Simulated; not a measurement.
# Ge2Cl6, a composed functional: a self-consistent calculation at fixed positions

Program: an electronic-structure code (development build), plane waves with its own PAW datasets. The cell is a known structure type with other elements put in, at an estimated volume. It was generated, and needn't be a real material.

## Input

Lengths are in Å, energies in eV and positions fractional. Keys for the starting density, mixing and convergence are left out.

```yaml
crystal:
  lattice:
    - [3.087379, 5.3372, 0.0]
    - [3.087379, -5.3372, 0.0]
    - [2.022692, 0.0, -5.708423]
  atoms:
    - { symbol: Ge, position: [0.16643, 0.83357, 0.5] }
    - { symbol: Ge, position: [0.83357, 0.16643, 0.5] }
    - { symbol: Cl, position: [0.57835, 0.93139, 0.2605] }
    - { symbol: Cl, position: [0.06861, 0.42165, 0.7395] }
    - { symbol: Cl, position: [0.42165, 0.06861, 0.7395] }
    - { symbol: Cl, position: [0.93139, 0.57835, 0.2605] }
    - { symbol: Cl, position: [0.77688, 0.77688, 0.74341] }
    - { symbol: Cl, position: [0.22312, 0.22312, 0.25659] }
kpoints:
  mp_grid: { grid: [4, 4, 3], shift: [0.5, 0.5, 0.5] }
magnetization:
  spin_polarized: false
scf:
  occupations: { method: gaussian, width: 0.0625 }
  lower_state_search: "off"
hamiltonian:
  pseudopotentials: { kind: paw }
  xc: { exchange: r2scan, correlation: pbesol }
basis:
  ecutwfc: 500
```

## Result

- Free energy: -15141.5351 eV per cell, -1892.6919 eV per atom (its zero depends on the PAW datasets)
- Energy extrapolated to zero smearing: -15141.5263 eV per cell
- Valence electrons: 70
- k-points at the start of the run: 16
- Spin: not polarised

Electrons near each atom are the smooth valence density's integral over a sphere (radii in Å: Ge 1.40, Cl 1.28). The spheres may overlap, only waves up to 11 Å⁻¹ are summed, and the values aren't ionic charges.

| Atom | Electrons |
|---|---|
| Ge 1 | 12.84 |
| Ge 2 | 12.84 |
| Cl 3 | 6.25 |
| Cl 4 | 6.25 |
| Cl 5 | 6.25 |
| Cl 6 | 6.25 |
| Cl 7 | 6.25 |
| Cl 8 | 6.25 |

Long-wave Fourier components of the smooth valence density, as its integral over the cell times exp(-iG·r), in electrons:

| h k l | d, Å | Re | Im |
|---|---|---|---|
| 0 0 1 | 5.708 | -26.3 | 0.00 |
| 1 -1 0 | 5.337 | -14.1 | 0.00 |
| 0 1 0 | 5.110 | 13.9 | 0.00 |
| 1 0 0 | 5.110 | 13.9 | 0.00 |
| 0 1 1 | 4.523 | -12.4 | 0.00 |
| 1 0 1 | 4.523 | -12.4 | 0.00 |
| 1 -1 1 | 3.899 | 11.0 | 0.00 |
| 1 -1 -1 | 3.899 | 11.0 | 0.00 |
| 0 1 -1 | 3.350 | -9.34 | 0.00 |
| 1 0 -1 | 3.350 | -9.34 | 0.00 |
| 1 -2 0 | 3.036 | -18.4 | 0.00 |
| 2 -1 0 | 3.036 | -18.4 | 0.00 |
| 1 1 1 | 3.035 | -19.4 | 0.00 |
| 1 1 0 | 2.910 | -0.83 | 0.00 |

This state isn't known to be the ground state.
